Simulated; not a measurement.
# PtCdC6N6, PBE: a self-consistent calculation at fixed positions

Program: an electronic-structure code (development build), plane waves with its own PAW datasets. The cell is strained, with displaced atoms. It was generated, and needn't be a real material.

## Input

Lengths are in Å, energies in eV and positions fractional. Keys for the starting density, mixing and convergence are left out.

```yaml
crystal:
  lattice:
    - [0.03909721, 5.42995589, 5.33664974]
    - [5.39740297, 0.03667829, 5.33906867]
    - [5.47578722, 5.51075908, -0.04170597]
  atoms:
    - { symbol: Pt, position: [0.00177192, 0.00050311, 0.99339483] }
    - { symbol: Cd, position: [0.50460817, 0.51812831, 0.49637346] }
    - { symbol: C, position: [0.79726932, 0.17353362, 0.81833314] }
    - { symbol: C, position: [0.80149892, 0.19779285, 0.17555437] }
    - { symbol: C, position: [0.19389254, 0.81163075, 0.18796219] }
    - { symbol: C, position: [0.19363484, 0.80884817, 0.81465539] }
    - { symbol: C, position: [0.82197822, 0.80955492, 0.18482545] }
    - { symbol: C, position: [0.17975937, 0.17419151, 0.81864026] }
    - { symbol: "N", position: [0.70758381, 0.27400866, 0.73449369] }
    - { symbol: "N", position: [0.7078253, 0.28697879, 0.2811442] }
    - { symbol: "N", position: [0.27700671, 0.72429615, 0.28095001] }
    - { symbol: "N", position: [0.30025991, 0.72153794, 0.71160107] }
    - { symbol: "N", position: [0.73834406, 0.69211764, 0.29458329] }
    - { symbol: "N", position: [0.27507693, 0.30058134, 0.70362192] }
kpoints:
  mp_grid: { grid: [3, 3, 3], shift: [0.0, 0.5, 0.0] }
magnetization:
  spin_polarized: false
scf:
  occupations: { method: gaussian, width: 0.0198 }
  lower_state_search: "off"
hamiltonian:
  pseudopotentials: { kind: paw }
  xc: pbe
basis:
  ecutwfc: 420
```

## Result

- Free energy: -24572.2339 eV per cell, -1755.1596 eV per atom (its zero depends on the PAW datasets)
- Energy extrapolated to zero smearing: -24572.2339 eV per cell
- Valence electrons: 92
- k-points at the start of the run: 14
- Spin: not polarised

Electrons near each atom are the smooth valence density's integral over a sphere (radii in Å: Pt 1.40, Cd 1.40, C 1.06, N 1.02). The spheres may overlap, only waves up to 11 Å⁻¹ are summed, and the values aren't ionic charges.

| Atom | Electrons |
|---|---|
| Pt 1 | 17.83 |
| Cd 2 | 18.63 |
| C 3 | 5.56 |
| C 4 | 5.08 |
| C 5 | 5.48 |
| C 6 | 5.21 |
| C 7 | 5.01 |
| C 8 | 4.69 |
| N 9 | 5.90 |
| N 10 | 5.57 |
| N 11 | 5.86 |
| N 12 | 5.66 |
| N 13 | 5.53 |
| N 14 | 5.21 |

Long-wave Fourier components of the smooth valence density, as its integral over the cell times exp(-iG·r), in electrons:

| h k l | d, Å | Re | Im |
|---|---|---|---|
| 0 0 1 | 6.322 | 0.35 | 0.27 |
| 1 1 1 | 6.257 | 1.29 | 2.85 |
| 0 1 0 | 6.202 | -0.41 | 2.12 |
| 1 0 0 | 6.199 | -0.40 | 0.43 |
| 1 0 1 | 5.451 | 50.0 | 0.15 |
| 0 1 1 | 5.416 | 50.5 | -0.69 |
| 1 1 0 | 5.359 | 50.7 | -2.22 |
| 1 1 2 | 3.884 | 18.9 | -0.50 |
| 0 1 -1 | 3.837 | 20.2 | -4.34 |
| 1 0 -1 | 3.823 | 19.9 | 0.30 |
| 2 1 1 | 3.806 | 18.5 | -2.70 |
| 1 -1 0 | 3.801 | 18.6 | -0.03 |
| 1 2 1 | 3.796 | 19.4 | -2.55 |
| 1 0 2 | 3.309 | -3.44 | 0.66 |

This state isn't known to be the ground state.
